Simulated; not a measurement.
# FeO2H2, r2SCAN +U: a self-consistent calculation at fixed positions

Program: an electronic-structure code (development build), plane waves with its own PAW datasets. The cell is a known structure type with other elements put in, then strained and with its atoms displaced. It was generated, and needn't be a real material.

## Input

Lengths are in Å, energies in eV and positions fractional. Keys for the starting density, mixing and convergence are left out.

```yaml
crystal:
  lattice:
    - [1.589689, 2.720922, 0.086147]
    - [-1.618003, 2.737269, -0.005297]
    - [0.126052, 0.064344, 4.316785]
  atoms:
    - { symbol: Fe, position: [0.005967, 0.996701, 0.990549] }
    - { symbol: O, position: [0.356796, 0.316141, 0.219537] }
    - { symbol: O, position: [0.662006, 0.6566, 0.779897] }
    - { symbol: H, position: [0.336159, 0.341403, 0.438707] }
    - { symbol: H, position: [0.650449, 0.676563, 0.559958] }
kpoints:
  mp_grid: { grid: [7, 6, 4], shift: [0.5, 0.5, 0.5] }
magnetization:
  spin_polarized: true
scf:
  occupations: { method: fermi_dirac, width: 0.0774 }
hamiltonian:
  pseudopotentials: { kind: paw }
  xc: r2scan
  hubbard:
    projectors: all-electron-ortho-atomic
    sites: [{ species: Fe, l: d, u_eff: 6.27 }]
basis:
  ecutwfc: 500
```

## Result

- Free energy: -5654.1109 eV per cell, -1130.8222 eV per atom (its zero depends on the PAW datasets)
- Energy extrapolated to zero smearing: -5654.1109 eV per cell
- Valence electrons: 30
- k-points at the start of the run: 84
- Spin: collinear
- Total spin moment of the cell: about 4.0 μB

Electrons near each atom are the smooth valence density's integral over a sphere (radii in Å: Fe 1.40, O 0.95, H 0.66). The spheres may overlap, only waves up to 11 Å⁻¹ are summed, and the values aren't ionic charges. The spin moments are the program's own, from other spheres that don't overlap.

| Atom | Electrons | Spin moment, μB |
|---|---|---|
| Fe 1 | 15.73 | 3.42 |
| O 2 | 5.98 | 0.03 |
| O 3 | 5.99 | 0.04 |
| H 4 | 1.12 | 0.00 |
| H 5 | 1.10 | 0.00 |

Eigenvalues of the Hubbard occupation matrices (spin up; spin down):

- Fe 1 3d: 0.99 1.00 1.00 1.00 1.00; 0.02 0.02 0.07 0.11 0.99

Long-wave Fourier components of the smooth valence density, as the integral over the cell of the density times exp(-iG·r), in electrons:

| h k l | d, Å | Re | Im |
|---|---|---|---|
| 0 0 1 | 4.310 | 13.9 | 0.76 |
| 0 1 0 | 2.777 | 6.30 | -0.10 |
| 1 0 0 | 2.749 | 5.45 | -0.14 |
| 1 1 0 | 2.728 | 6.60 | -0.27 |
| 1 0 1 | 2.389 | 3.06 | 0.61 |
| 0 1 -1 | 2.372 | 16.2 | 0.08 |
| 1 1 1 | 2.337 | 16.2 | 0.58 |
| 0 1 1 | 2.298 | 2.68 | 0.17 |
| 1 1 -1 | 2.274 | 2.54 | -0.90 |
| 1 0 -1 | 2.252 | 15.1 | -1.21 |
| 0 0 2 | 2.155 | 2.99 | 1.05 |
| 1 0 2 | 1.752 | 8.64 | 0.53 |
| 0 1 -2 | 1.732 | 10.4 | -0.37 |
| 1 1 2 | 1.716 | 10.1 | 0.84 |

This state isn't known to be the ground state.
